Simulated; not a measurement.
# VF3K, HSE06: a self-consistent calculation at fixed positions

Program: an electronic-structure code (development build), plane waves with its own PAW datasets. The cell is strained, with displaced atoms. It was generated, and needn't be a real material.

## Input

Lengths are in Å, energies in eV and positions fractional. Keys for the starting density, mixing and convergence are left out.

```yaml
crystal:
  lattice:
    - [4.075523, 0.037874, 0.10527]
    - [0.037874, 4.162541, -0.06511]
    - [0.10527, -0.06511, 3.960134]
  atoms:
    - { symbol: V, position: [0.539646, 0.475977, 0.501671], spin: 2.0 }
    - { symbol: F, position: [0.491507, 0.521601, 0.95356] }
    - { symbol: F, position: [0.985554, 0.505639, 0.490665] }
    - { symbol: F, position: [0.487866, 0.006324, 0.483036] }
    - { symbol: K, position: [0.042622, 0.984332, 0.002612] }
kpoints:
  mp_grid: { grid: [3, 3, 3], shift: [0, 0, 0] }
magnetization:
  spin_polarized: true
scf:
  occupations: { method: gaussian, width: 0.0296 }
hamiltonian:
  pseudopotentials: { kind: paw }
  xc: hse06
basis:
  ecutwfc: 420
```

## Result

The hybrid ran on the mesh above. Its free energy and density were then corrected to a 5×4×5 mesh, by adding the change that a PBE run showed between the two meshes.

- Free energy: -6879.9747 eV per cell, -1375.9949 eV per atom (its zero depends on the PAW datasets)
- Valence electrons: 43
- k-points at the start of the run: 14
- Spin: collinear
- Total spin moment of the cell: about 3.0 μB

Electrons near each atom are the smooth valence density's integral over a sphere (radii in Å: V 1.40, F 0.96, K 1.40). The spheres may overlap, only waves up to 11 Å⁻¹ are summed, and the values aren't ionic charges. The spin moments are the program's own, from other spheres that don't overlap.

| Atom | Electrons | Spin moment, μB |
|---|---|---|
| V 1 | 13.05 | 1.98 |
| F 2 | 6.84 | 0.04 |
| F 3 | 6.83 | 0.04 |
| F 4 | 6.79 | 0.03 |
| K 5 | 7.85 | 0.00 |

Long-wave Fourier components of the smooth valence density, as its integral over the cell times exp(-iG·r), in electrons:

| h k l | d, Å | Re | Im |
|---|---|---|---|
| 0 1 0 | 4.160 | -9.76 | -0.06 |
| 1 0 0 | 4.071 | -9.77 | 0.53 |
| 0 0 1 | 3.954 | -10.0 | 0.75 |
| 1 1 0 | 2.939 | 7.68 | -2.61 |
| 1 0 1 | 2.914 | 7.53 | -5.20 |
| 0 1 -1 | 2.914 | 8.10 | 4.47 |
| 1 -1 0 | 2.881 | 6.63 | -5.25 |
| 0 1 1 | 2.820 | 7.47 | 0.47 |
| 1 0 -1 | 2.764 | 7.11 | -2.14 |
| 1 -1 1 | 2.398 | 10.8 | 5.57 |
| 1 1 1 | 2.376 | 10.9 | 2.27 |
| 1 1 -1 | 2.342 | 10.6 | -2.04 |
| 1 -1 -1 | 2.265 | 10.8 | 1.24 |
| 0 2 0 | 2.080 | 21.4 | 0.68 |

This state isn't known to be the ground state. A hybrid can settle in a wrong state on a partly filled d or f shell, so these values are doubtful.
